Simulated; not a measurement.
# Sr2InTaO6, PBE0: a self-consistent calculation at fixed positions

Program: an electronic-structure code (development build), plane waves with its own PAW datasets. The cell matches entry 1544360 of the Crystallography Open Database, at 0.988 times its volume per atom.

## Input

Lengths are in Å, energies in eV and positions fractional. Keys for the starting density, mixing and convergence are left out.

```yaml
crystal:
  lattice:
    - [-2.883282, 2.876698, 4.062329]
    - [2.870512, -2.876698, 4.062329]
    - [2.883282, 2.876698, -4.062329]
  atoms:
    - { symbol: Sr, position: [0.249, 0.751, 0.502] }
    - { symbol: Sr, position: [0.751, 0.249, 0.498] }
    - { symbol: In, position: [0.0, 0.0, 0.0] }
    - { symbol: Ta, position: [0.5, 0.5, 0.0] }
    - { symbol: O, position: [0.251, 0.288, 0.037] }
    - { symbol: O, position: [0.749, 0.712, 0.963] }
    - { symbol: O, position: [0.2023, 0.2323, 0.502] }
    - { symbol: O, position: [0.2697, 0.7677, 0.97] }
    - { symbol: O, position: [0.7977, 0.7677, 0.498] }
    - { symbol: O, position: [0.7303, 0.2323, 0.03] }
kpoints:
  mp_grid: { grid: [2, 2, 3], shift: [0, 0, 0] }
magnetization:
  spin_polarized: false
scf:
  occupations: { method: fermi_dirac }
hamiltonian:
  pseudopotentials: { kind: paw }
  xc: pbe0
basis:
  ecutwfc: 420
```

## Result

The hybrid ran on the mesh above. Its free energy and density were then corrected to a 4×4×5 mesh, by adding the change that a PBE run showed between the two meshes.

- Free energy: -26039.7435 eV per cell, -2603.9743 eV per atom (its zero depends on the PAW datasets)
- Valence electrons: 82
- k-points at the start of the run: 8
- Spin: not polarised

Electrons near each atom are the smooth valence density's integral over a sphere (radii in Å: Sr 1.40, In 1.40, Ta 1.40, O 0.95). The spheres may overlap, only waves up to 11 Å⁻¹ are summed, and the values aren't ionic charges.

| Atom | Electrons |
|---|---|
| Sr 1 | 8.00 |
| Sr 2 | 8.00 |
| In 3 | 12.09 |
| Ta 4 | 11.46 |
| O 5 | 5.78 |
| O 6 | 5.78 |
| O 7 | 5.77 |
| O 8 | 5.77 |
| O 9 | 5.77 |
| O 10 | 5.77 |

Long-wave Fourier components of the smooth valence density, as the integral over the cell of the density times exp(-iG·r), in electrons:

| h k l | d, Å | Re | Im |
|---|---|---|---|
| 1 0 -1 | 4.699 | -3.87 | 0.00 |
| 0 1 -1 | 4.695 | 2.67 | 0.00 |
| 1 0 0 | 4.695 | 2.67 | 0.00 |
| 0 1 0 | 4.692 | 0.66 | 0.00 |
| 1 -1 0 | 4.068 | 15.3 | 0.00 |
| 0 0 1 | 4.068 | 15.3 | 0.00 |
| 1 1 -1 | 4.062 | 13.9 | 0.00 |
| 1 -1 -1 | 2.877 | 12.6 | 0.00 |
| 1 -1 1 | 2.877 | 13.4 | 0.00 |
| 2 0 -1 | 2.876 | 12.6 | 0.00 |
| 1 1 -2 | 2.876 | 12.6 | 0.00 |
| 0 2 -1 | 2.873 | 13.9 | 0.00 |
| 1 1 0 | 2.873 | 13.9 | 0.00 |
| 2 -1 -1 | 2.454 | 3.82 | 0.00 |

This state isn't known to be the ground state.
